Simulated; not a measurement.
# In5GdRh, PBE: a self-consistent calculation at fixed positions

Program: an electronic-structure code (development build), plane waves with its own PAW datasets. The cell is a known structure type with other elements put in, then strained and with its atoms displaced. It was generated, and needn't be a real material.

## Input

Lengths are in Å, energies in eV and positions fractional. Keys for the starting density, mixing and convergence are left out.

```yaml
crystal:
  lattice:
    - [4.597764, -0.018488, -0.028719]
    - [-0.018488, 4.690792, -0.077224]
    - [-0.046511, -0.125065, 7.567776]
  atoms:
    - { symbol: In, position: [0.494561, 0.465324, 0.984178] }
    - { symbol: Gd, position: [0.99933, 0.006459, 0.972868] }
    - { symbol: Rh, position: [0.016188, 0.978337, 0.510854] }
    - { symbol: In, position: [0.502642, 0.021369, 0.28858] }
    - { symbol: In, position: [0.979525, 0.535446, 0.289035] }
    - { symbol: In, position: [0.498058, 0.024905, 0.680093] }
    - { symbol: In, position: [0.997958, 0.490877, 0.710168] }
kpoints:
  mp_grid: { grid: [4, 4, 3], shift: [0.5, 0.0, 0.0] }
magnetization:
  spin_polarized: false
scf:
  occupations: { method: fermi_dirac }
  lower_state_search: "off"
hamiltonian:
  pseudopotentials: { kind: paw }
  xc: pbe
basis:
  ecutwfc: 420
```

## Result

- Free energy: -43719.9991 eV per cell, -6245.7142 eV per atom (its zero depends on the PAW datasets)
- Energy extrapolated to zero smearing: -43719.5672 eV per cell
- Valence electrons: 100
- k-points at the start of the run: 24
- Spin: not polarised

Electrons near each atom are the smooth valence density's integral over a sphere (radii in Å: In 1.40, Gd 1.40, Rh 1.40). The spheres may overlap, only waves up to 11 Å⁻¹ are summed, and the values aren't ionic charges.

| Atom | Electrons |
|---|---|
| In 1 | 11.52 |
| Gd 2 | 15.93 |
| Rh 3 | 16.32 |
| In 4 | 11.48 |
| In 5 | 11.47 |
| In 6 | 11.61 |
| In 7 | 11.55 |

Long-wave Fourier components of the smooth valence density, as its integral over the cell times exp(-iG·r), in electrons:

| h k l | d, Å | Re | Im |
|---|---|---|---|
| 0 0 1 | 7.564 | -1.58 | 4.24 |
| 0 1 0 | 4.689 | 18.1 | -2.12 |
| 1 0 0 | 4.597 | 17.6 | -0.26 |
| 0 1 -1 | 4.046 | -13.7 | -5.17 |
| 1 0 -1 | 3.951 | -9.24 | -2.07 |
| 0 1 1 | 3.928 | -8.06 | -2.40 |
| 1 0 1 | 3.907 | -6.42 | 3.58 |
| 0 0 2 | 3.782 | 3.65 | 1.44 |
| 1 -1 0 | 3.296 | -1.45 | -8.47 |
| 1 1 0 | 3.269 | -1.68 | 4.57 |
| 1 -1 1 | 3.038 | 13.7 | 6.34 |
| 1 1 -1 | 3.037 | 14.5 | -3.41 |
| 1 -1 -1 | 3.006 | 18.2 | -0.41 |
| 0 1 -2 | 2.993 | 15.6 | 1.53 |

This state isn't known to be the ground state.
